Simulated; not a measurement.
# NiCl3, r2SCAN: a self-consistent calculation at fixed positions

Program: an electronic-structure code (development build), plane waves with its own PAW datasets. The system is an isolated atom, molecule or cluster in a periodic box.

## Input

Lengths are in Å, energies in eV and positions fractional. Keys for the starting density, mixing and convergence are left out.

```yaml
crystal:
  lattice:
    - [11.599229, 0.0, 0.0]
    - [0.0, 10.811973, 0.0]
    - [0.0, 0.0, 10.719184]
  atoms:
    - { symbol: Ni, position: [0.480449804, 0.4648727, 0.497274896], spin: 2 }
    - { symbol: Cl, position: [0.456518838, 0.626042131, 0.377194971] }
    - { symbol: Cl, position: [0.348576824, 0.406004882, 0.622805029] }
    - { symbol: Cl, position: [0.651423176, 0.373957869, 0.48811508] }
kpoints:
  mp_grid: { grid: [1, 1, 1], shift: [0.0, 0.0, 0.0] }
magnetization:
  spin_polarized: true
scf:
  occupations: { method: fermi_dirac, width: 0.0104 }
hamiltonian:
  pseudopotentials: { kind: paw }
  xc: r2scan
total_charge: 1
basis:
  ecutwfc: 500
```

## Result

- Free energy: -9089.0099 eV per cell, -2272.2525 eV per atom (its zero depends on the PAW datasets)
- Energy extrapolated to zero smearing: -9089.0099 eV per cell
- Valence electrons: 38
- k-points at the start of the run: 1
- Spin: collinear
- Total spin moment of the cell: about 4.0 μB

Electrons near each atom are the smooth valence density's integral over a sphere (radii in Å: Ni 1.38, Cl 1.28). The spheres may overlap, only waves up to 11 Å⁻¹ are summed, and the values aren't ionic charges. The spin moments are the program's own, from other spheres that don't overlap.

| Atom | Electrons | Spin moment, μB |
|---|---|---|
| Ni 1 | 17.32 | 1.81 |
| Cl 2 | 5.97 | 0.52 |
| Cl 3 | 6.01 | 0.48 |
| Cl 4 | 5.95 | 0.53 |

Long-wave Fourier components of the smooth valence density, as its integral over the cell times exp(-iG·r), in electrons:

| h k l | d, Å | Re | Im |
|---|---|---|---|
| 1 0 0 | 11.599 | -30.9 | -3.85 |
| 0 1 0 | 10.812 | -31.2 | -7.33 |
| 0 0 1 | 10.719 | -32.8 | -0.77 |
| 1 1 0 | 7.909 | 27.5 | 7.82 |
| 1 -1 0 | 7.909 | 24.5 | -0.20 |
| 1 0 1 | 7.872 | 29.8 | 4.03 |
| 1 0 -1 | 7.872 | 24.4 | -0.28 |
| 0 1 1 | 7.612 | 32.4 | 7.38 |
| 0 1 -1 | 7.612 | 22.4 | 7.21 |
| 1 1 1 | 6.364 | -31.0 | -10.8 |
| 1 1 -1 | 6.364 | -18.9 | -2.68 |
| 1 -1 1 | 6.364 | -19.7 | 3.78 |
| 1 -1 -1 | 6.364 | -23.0 | 0.62 |
| 2 0 0 | 5.800 | 16.9 | 6.82 |

This state isn't known to be the ground state.
